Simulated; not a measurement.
# Er2As4Cu2, r2SCAN: a self-consistent calculation at fixed positions

Program: an electronic-structure code (development build), plane waves with its own PAW datasets. The cell is a known structure type with other elements put in, at an estimated volume. It was generated, and needn't be a real material.

## Input

Lengths are in Å, energies in eV and positions fractional. Keys for the starting density, mixing and convergence are left out.

```yaml
crystal:
  lattice:
    - [3.85519994, 0.0, 0.0]
    - [0.0, 3.85519994, 0.0]
    - [0.0, 0.0, 9.78475697]
  atoms:
    - { symbol: Er, position: [0.25, 0.25, 0.23803], spin: 3.0 }
    - { symbol: Er, position: [0.75, 0.75, 0.76197], spin: 3.0 }
    - { symbol: As, position: [0.75, 0.25, 0.0] }
    - { symbol: As, position: [0.25, 0.75, 0.0] }
    - { symbol: As, position: [0.75, 0.75, 0.34006] }
    - { symbol: As, position: [0.25, 0.25, 0.65994] }
    - { symbol: Cu, position: [0.75, 0.25, 0.5], spin: 1.0 }
    - { symbol: Cu, position: [0.25, 0.75, 0.5], spin: 1.0 }
kpoints:
  mp_grid: { grid: [5, 5, 2], shift: [0.5, 0.5, 0.0] }
magnetization:
  spin_polarized: true
scf:
  occupations: { method: fermi_dirac }
hamiltonian:
  pseudopotentials: { kind: paw }
  xc: r2scan
basis:
  ecutwfc: 500
```

## Result

- Free energy: -56927.2174 eV per cell, -7115.9022 eV per atom (its zero depends on the PAW datasets)
- Energy extrapolated to zero smearing: -56927.1692 eV per cell
- Valence electrons: 142
- k-points at the start of the run: 26 (the crystal's symmetry wasn't imposed)
- Spin: collinear
- Total spin moment of the cell: about 5.9 μB

Electrons near each atom are the smooth valence density's integral over a sphere (radii in Å: Er 1.40, As 1.40, Cu 1.40). The spheres may overlap, only waves up to 11 Å⁻¹ are summed, and the values aren't ionic charges. The spin moments are the program's own, from other spheres that don't overlap.

| Atom | Electrons | Spin moment, μB |
|---|---|---|
| Er 1 | 19.88 | 2.92 |
| Er 2 | 19.88 | 2.92 |
| As 3 | 14.10 | -0.01 |
| As 4 | 14.10 | -0.01 |
| As 5 | 14.39 | -0.01 |
| As 6 | 14.39 | -0.01 |
| Cu 7 | 18.77 | 0.00 |
| Cu 8 | 18.77 | 0.00 |

Long-wave Fourier components of the smooth valence density, as its integral over the cell times exp(-iG·r), in electrons:

| h k l | d, Å | Re | Im |
|---|---|---|---|
| 0 0 1 | 9.785 | -20.5 | 0.00 |
| 0 0 2 | 4.892 | 12.5 | 0.00 |
| 0 1 1 | 3.587 | -12.8 | 0.00 |
| 0 1 -1 | 3.587 | 12.8 | 0.00 |
| 1 0 1 | 3.587 | -12.8 | 0.00 |
| 1 0 -1 | 3.587 | 12.8 | 0.00 |
| 0 0 3 | 3.262 | 5.17 | 0.00 |
| 0 1 2 | 3.028 | -22.7 | 0.00 |
| 0 1 -2 | 3.028 | 22.7 | 0.00 |
| 1 0 2 | 3.028 | -22.7 | 0.00 |
| 1 0 -2 | 3.028 | 22.7 | 0.00 |
| 1 1 0 | 2.726 | 1.05 | 0.00 |
| 1 -1 0 | 2.726 | -1.05 | 0.00 |
| 1 1 1 | 2.626 | -1.12 | 0.00 |

This state isn't known to be the ground state. An open f shell has many self-consistent states, and a run often ends in a higher one.
